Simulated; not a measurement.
# PbGeS4Li2, r2SCAN: a self-consistent calculation at fixed positions

Program: an electronic-structure code (development build), plane waves with its own PAW datasets. The cell is strained, with displaced atoms. It was generated, and needn't be a real material.

## Input

Lengths are in Å, energies in eV and positions fractional. Keys for the starting density, mixing and convergence are left out.

```yaml
crystal:
  lattice:
    - [-3.304045, 3.268197, 3.988802]
    - [3.266935, -3.204409, 3.903999]
    - [3.267083, 3.167447, -3.935189]
  atoms:
    - { symbol: Pb, position: [0.991206, 0.990828, 0.980947] }
    - { symbol: Ge, position: [0.491065, 0.516318, 0.000358] }
    - { symbol: S, position: [0.481489, 0.477188, 0.608227] }
    - { symbol: S, position: [0.519763, 0.115769, 0.981429] }
    - { symbol: S, position: [0.861054, 0.847286, 0.384205] }
    - { symbol: S, position: [0.155443, 0.536982, 0.031197] }
    - { symbol: Li, position: [0.773851, 0.267079, 0.53877] }
    - { symbol: Li, position: [0.248846, 0.739344, 0.512371] }
kpoints:
  mp_grid: { grid: [4, 4, 4], shift: [0.0, 0.5, 0.5] }
magnetization:
  spin_polarized: false
scf:
  occupations: { method: fermi_dirac, width: 0.1226 }
  lower_state_search: "off"
hamiltonian:
  pseudopotentials: { kind: paw }
  xc: r2scan
basis:
  ecutwfc: 500
```

## Result

- Free energy: -20264.4991 eV per cell, -2533.0624 eV per atom (its zero depends on the PAW datasets)
- Energy extrapolated to zero smearing: -20264.4990 eV per cell
- Valence electrons: 58
- k-points at the start of the run: 32
- Spin: not polarised

Electrons near each atom are the smooth valence density's integral over a sphere (radii in Å: Pb 1.40, Ge 1.40, S 1.32, Li 1.40). The spheres may overlap, only waves up to 11 Å⁻¹ are summed, and the values aren't ionic charges.

| Atom | Electrons |
|---|---|
| Pb 1 | 11.76 |
| Ge 2 | 13.34 |
| S 3 | 5.38 |
| S 4 | 5.31 |
| S 5 | 5.43 |
| S 6 | 5.44 |
| Li 7 | 2.76 |
| Li 8 | 3.03 |

Long-wave Fourier components of the smooth valence density, as its integral over the cell times exp(-iG·r), in electrons:

| h k l | d, Å | Re | Im |
|---|---|---|---|
| 1 0 -1 | 5.056 | -3.61 | -0.85 |
| 1 0 0 | 5.027 | -4.37 | -0.36 |
| 0 1 0 | 5.010 | -4.35 | 2.92 |
| 0 1 -1 | 4.948 | -3.90 | -0.46 |
| 1 -1 0 | 4.611 | 18.9 | 1.97 |
| 0 0 1 | 4.559 | 19.1 | 1.42 |
| 1 1 -1 | 3.946 | 7.81 | -0.93 |
| 1 -1 -1 | 3.267 | 11.9 | 1.56 |
| 1 -1 1 | 3.217 | 12.8 | 2.23 |
| 2 0 -1 | 3.025 | 19.7 | -7.09 |
| 1 1 0 | 2.991 | 19.7 | 7.79 |
| 1 1 -2 | 2.976 | 19.8 | 7.46 |
| 0 2 -1 | 2.971 | 20.5 | -9.46 |
| 2 -1 -1 | 2.758 | -0.74 | 2.19 |

This state isn't known to be the ground state.
